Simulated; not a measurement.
# Ga2Mo6, PBEsol with spin-orbit coupling: a self-consistent calculation at fixed positions

Program: an electronic-structure code (development build), plane waves with its own PAW datasets. The cell is strained, with displaced atoms. It was generated, and needn't be a real material.

## Input

Lengths are in Å, energies in eV and positions fractional. Keys for the starting density, mixing and convergence are left out.

```yaml
crystal:
  lattice:
    - [4.92535, -0.066979, 0.062163]
    - [-0.066979, 5.168512, -0.003909]
    - [0.062163, -0.003909, 4.931556]
  atoms:
    - { symbol: Ga, position: [0.950206, 0.976617, 0.997371] }
    - { symbol: Ga, position: [0.496435, 0.465379, 0.455851] }
    - { symbol: Mo, position: [0.239942, 0.963349, 0.496609] }
    - { symbol: Mo, position: [0.443971, 0.829118, 0.012757] }
    - { symbol: Mo, position: [0.745037, 0.998096, 0.480552] }
    - { symbol: Mo, position: [0.484263, 0.281842, 0.014713] }
    - { symbol: Mo, position: [0.029159, 0.519984, 0.777164] }
    - { symbol: Mo, position: [0.979378, 0.495852, 0.249489] }
kpoints:
  mp_grid: { grid: [4, 4, 4], shift: [0.0, 0.0, 0.0] }
magnetization:
  noncollinear: true
  spin_orbit: true
scf:
  occupations: { method: methfessel_paxton, width: 0.0388 }
hamiltonian:
  pseudopotentials: { kind: paw_fr }
  xc: pbesol
basis:
  ecutwfc: 420
```

## Result

- Free energy: -36877.1105 eV per cell, -4609.6388 eV per atom (its zero depends on the PAW datasets)
- Energy extrapolated to zero smearing: -36877.1104 eV per cell
- Valence electrons: 110
- k-points at the start of the run: 36
- Spin: spinor wavefunctions, with every site's spin moment under 0.01 μB

Electrons near each atom are the smooth valence density's integral over a sphere (radii in Å: Ga 1.40, Mo 1.40). The spheres may overlap, only waves up to 11 Å⁻¹ are summed, and the values aren't ionic charges.

| Atom | Electrons |
|---|---|
| Ga 1 | 12.58 |
| Ga 2 | 12.54 |
| Mo 3 | 12.90 |
| Mo 4 | 13.00 |
| Mo 5 | 12.86 |
| Mo 6 | 12.91 |
| Mo 7 | 12.90 |
| Mo 8 | 12.92 |

Long-wave Fourier components of the smooth valence density, as its integral over the cell times exp(-iG·r), in electrons:

| h k l | d, Å | Re | Im |
|---|---|---|---|
| 0 1 0 | 5.167 | 3.11 | 1.91 |
| 0 0 1 | 4.930 | 2.38 | -6.55 |
| 1 0 0 | 4.923 | 0.26 | -2.31 |
| 1 -1 0 | 3.612 | -4.56 | -3.33 |
| 0 1 -1 | 3.569 | 4.41 | -0.95 |
| 0 1 1 | 3.565 | 0.19 | 2.15 |
| 1 0 1 | 3.528 | 6.11 | 3.23 |
| 1 1 0 | 3.518 | 2.85 | 8.54 |
| 1 0 -1 | 3.441 | -0.25 | -5.06 |
| 1 -1 1 | 2.941 | -4.29 | -0.95 |
| 1 -1 -1 | 2.888 | -1.77 | 2.86 |
| 1 1 1 | 2.887 | -5.81 | 0.23 |
| 1 1 -1 | 2.841 | -1.78 | 3.94 |
| 0 2 0 | 2.584 | 31.1 | 15.7 |

This state isn't known to be the ground state.
